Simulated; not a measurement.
# Cs2Au2Zr2, LDA: a self-consistent calculation at fixed positions

Program: an electronic-structure code (development build), plane waves with its own PAW datasets. The cell is a known structure type with other elements put in, then strained and with its atoms displaced. It was generated, and needn't be a real material.

## Input

Lengths are in Å, energies in eV and positions fractional. Keys for the starting density, mixing and convergence are left out.

```yaml
crystal:
  lattice:
    - [6.066514, 0.02384, -0.055481]
    - [0.020447, 5.195358, -0.02588]
    - [-0.064065, -0.034844, 6.974051]
  atoms:
    - { symbol: Cs, position: [0.240687, 0.49199, 0.707739] }
    - { symbol: Cs, position: [0.741588, 0.508086, 0.293598] }
    - { symbol: Au, position: [0.994677, 0.006314, 0.998829] }
    - { symbol: Au, position: [0.503466, 0.986031, 0.998162] }
    - { symbol: Zr, position: [0.249601, 0.997398, 0.294617] }
    - { symbol: Zr, position: [0.759384, 0.008567, 0.709137] }
kpoints:
  mp_grid: { grid: [3, 4, 3], shift: [0.0, 0.5, 0.0] }
magnetization:
  spin_polarized: false
scf:
  occupations: { method: fermi_dirac }
  lower_state_search: "off"
hamiltonian:
  pseudopotentials: { kind: paw }
  xc: lda
basis:
  ecutwfc: 420
```

## Result

- Free energy: -44889.1191 eV per cell, -7481.5198 eV per atom (its zero depends on the PAW datasets)
- Energy extrapolated to zero smearing: -44888.9539 eV per cell
- Valence electrons: 80
- k-points at the start of the run: 18
- Spin: not polarised

Electrons near each atom are the smooth valence density's integral over a sphere (radii in Å: Cs 1.40, Au 1.40, Zr 1.40). The spheres may overlap, only waves up to 11 Å⁻¹ are summed, and the values aren't ionic charges.

| Atom | Electrons |
|---|---|
| Cs 1 | 6.68 |
| Cs 2 | 6.68 |
| Au 3 | 18.01 |
| Au 4 | 17.94 |
| Zr 5 | 9.99 |
| Zr 6 | 10.07 |

Long-wave Fourier components of the smooth valence density, as its integral over the cell times exp(-iG·r), in electrons:

| h k l | d, Å | Re | Im |
|---|---|---|---|
| 0 0 1 | 6.973 | 25.5 | 0.41 |
| 1 0 0 | 6.066 | 0.63 | 0.91 |
| 0 1 0 | 5.195 | 38.3 | 0.44 |
| 1 0 -1 | 4.618 | 5.72 | 0.02 |
| 1 0 1 | 4.536 | -5.99 | 1.95 |
| 0 1 -1 | 4.186 | 26.7 | 0.46 |
| 0 1 1 | 4.146 | 28.5 | 1.09 |
| 1 1 0 | 3.961 | 0.53 | -1.11 |
| 1 -1 0 | 3.931 | 0.41 | 2.63 |
| 0 0 2 | 3.486 | 7.98 | 0.85 |
| 1 1 -1 | 3.473 | 20.3 | -0.91 |
| 1 -1 -1 | 3.431 | 20.2 | 2.87 |
| 1 -1 1 | 3.418 | -20.2 | 2.23 |
| 1 1 1 | 3.416 | -20.2 | -0.58 |

This state isn't known to be the ground state.
